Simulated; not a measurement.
# Li5Y, r2SCAN: a self-consistent calculation at fixed positions

Program: an electronic-structure code (development build), plane waves with its own PAW datasets. The cell is a known structure type with other elements put in, at an estimated volume. It was generated, and needn't be a real material.

## Input

Lengths are in Å, energies in eV and positions fractional. Keys for the starting density, mixing and convergence are left out.

```yaml
crystal:
  lattice:
    - [2.473555, 4.284319, 0.0]
    - [-2.473555, 4.284319, 0.0]
    - [0.0, 0.0, 4.124284]
  atoms:
    - { symbol: Li, position: [0.5, 0.5, 0.5] }
    - { symbol: Li, position: [0.5, 0.0, 0.5] }
    - { symbol: Li, position: [0.0, 0.5, 0.5] }
    - { symbol: "Y", position: [0.0, 0.0, 0.0] }
    - { symbol: Li, position: [0.3333, 0.3334, 0.0] }
    - { symbol: Li, position: [0.6666, 0.6667, 0.0] }
kpoints:
  mp_grid: { grid: [4, 4, 5], shift: [0.0, 0.0, 0.0] }
magnetization:
  spin_polarized: false
scf:
  occupations: { method: methfessel_paxton, width: 0.2676 }
  lower_state_search: "off"
hamiltonian:
  pseudopotentials: { kind: paw }
  xc: r2scan
basis:
  ecutwfc: 500
```

## Result

- Free energy: -4882.6517 eV per cell, -813.7753 eV per atom (its zero depends on the PAW datasets)
- Energy extrapolated to zero smearing: -4882.6458 eV per cell
- Valence electrons: 26
- k-points at the start of the run: 21
- Spin: not polarised

Electrons near each atom are the smooth valence density's integral over a sphere (radii in Å: Li 1.40, Y 1.40). The spheres may overlap, only waves up to 11 Å⁻¹ are summed, and the values aren't ionic charges.

| Atom | Electrons |
|---|---|
| Li 1 | 2.95 |
| Li 2 | 2.95 |
| Li 3 | 2.95 |
| Y 4 | 8.88 |
| Li 5 | 3.06 |
| Li 6 | 3.06 |

Long-wave Fourier components of the smooth valence density, as its integral over the cell times exp(-iG·r), in electrons:

| h k l | d, Å | Re | Im |
|---|---|---|---|
| 0 1 0 | 4.284 | 2.70 | 0.00 |
| 1 0 0 | 4.284 | 2.70 | 0.00 |
| 1 1 0 | 4.284 | 2.70 | 0.00 |
| 0 0 1 | 4.124 | 4.89 | 0.00 |
| 0 1 1 | 2.971 | 5.08 | 0.00 |
| 0 1 -1 | 2.971 | 5.08 | 0.00 |
| 1 0 1 | 2.971 | 5.08 | 0.00 |
| 1 0 -1 | 2.971 | 5.08 | 0.00 |
| 1 1 1 | 2.971 | 5.08 | 0.00 |
| 1 1 -1 | 2.971 | 5.08 | 0.00 |
| 1 -1 0 | 2.474 | 5.68 | 0.00 |
| 1 2 0 | 2.474 | 5.68 | 0.00 |
| 2 1 0 | 2.474 | 5.68 | 0.00 |
| 0 2 0 | 2.142 | 6.43 | 0.00 |

This state isn't known to be the ground state.
